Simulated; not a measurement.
# Cr6Tl2, r2SCAN with spin-orbit coupling: a self-consistent calculation at fixed positions

Program: an electronic-structure code (development build), plane waves with its own PAW datasets. The cell is a known structure type with other elements put in, at an estimated volume. It was generated, and needn't be a real material.

## Input

Lengths are in Å, energies in eV and positions fractional. Keys for the starting density, mixing and convergence are left out.

```yaml
crystal:
  lattice:
    - [4.917967, 0.0, 0.0]
    - [0.0, 4.917967, 0.0]
    - [0.0, 0.0, 4.917967]
  atoms:
    - { symbol: Cr, position: [0.25, 0.0, 0.5] }
    - { symbol: Cr, position: [0.5, 0.75, 0.0] }
    - { symbol: Cr, position: [0.75, 0.0, 0.5] }
    - { symbol: Cr, position: [0.5, 0.25, 0.0] }
    - { symbol: Cr, position: [0.0, 0.5, 0.75] }
    - { symbol: Cr, position: [0.0, 0.5, 0.25] }
    - { symbol: Tl, position: [0.0, 0.0, 0.0] }
    - { symbol: Tl, position: [0.5, 0.5, 0.5] }
kpoints:
  mp_grid: { grid: [4, 4, 4], shift: [0.5, 0.5, 0.5] }
magnetization:
  noncollinear: true
  spin_orbit: true
scf:
  occupations: { method: fermi_dirac }
hamiltonian:
  pseudopotentials: { kind: paw_fr }
  xc: r2scan
basis:
  ecutwfc: 500
```

## Result

- Free energy: -43134.3442 eV per cell, -5391.7930 eV per atom (its zero depends on the PAW datasets)
- Energy extrapolated to zero smearing: -43134.1952 eV per cell
- Valence electrons: 110
- k-points at the start of the run: 4
- Spin: spinor wavefunctions, with every site's spin moment under 0.01 μB

Electrons near each atom are the smooth valence density's integral over a sphere (radii in Å: Cr 1.40, Tl 1.40). The spheres may overlap, only waves up to 11 Å⁻¹ are summed, and the values aren't ionic charges.

| Atom | Electrons |
|---|---|
| Cr 1 | 13.42 |
| Cr 2 | 13.42 |
| Cr 3 | 13.42 |
| Cr 4 | 13.42 |
| Cr 5 | 13.42 |
| Cr 6 | 13.42 |
| Tl 7 | 11.80 |
| Tl 8 | 11.80 |

Long-wave Fourier components of the smooth valence density, as its integral over the cell times exp(-iG·r), in electrons:

| h k l | d, Å | Re | Im |
|---|---|---|---|
| 0 1 1 | 3.478 | -4.57 | 0.00 |
| 0 1 -1 | 3.478 | -4.57 | 0.00 |
| 1 0 1 | 3.478 | -4.57 | 0.00 |
| 1 0 -1 | 3.478 | -4.57 | 0.00 |
| 1 1 0 | 3.478 | -4.57 | 0.00 |
| 1 -1 0 | 3.478 | -4.57 | 0.00 |
| 0 0 2 | 2.459 | 26.9 | 0.00 |
| 0 2 0 | 2.459 | 26.9 | 0.00 |
| 2 0 0 | 2.459 | 26.9 | 0.00 |
| 0 1 2 | 2.199 | 28.8 | 0.00 |
| 0 1 -2 | 2.199 | 28.8 | 0.00 |
| 0 2 1 | 2.199 | -28.8 | 0.00 |
| 0 2 -1 | 2.199 | -28.8 | 0.00 |
| 1 0 2 | 2.199 | -28.8 | 0.00 |

A later search on this cell and these settings reached a state 522 meV per atom lower, so the state above isn't the ground state.
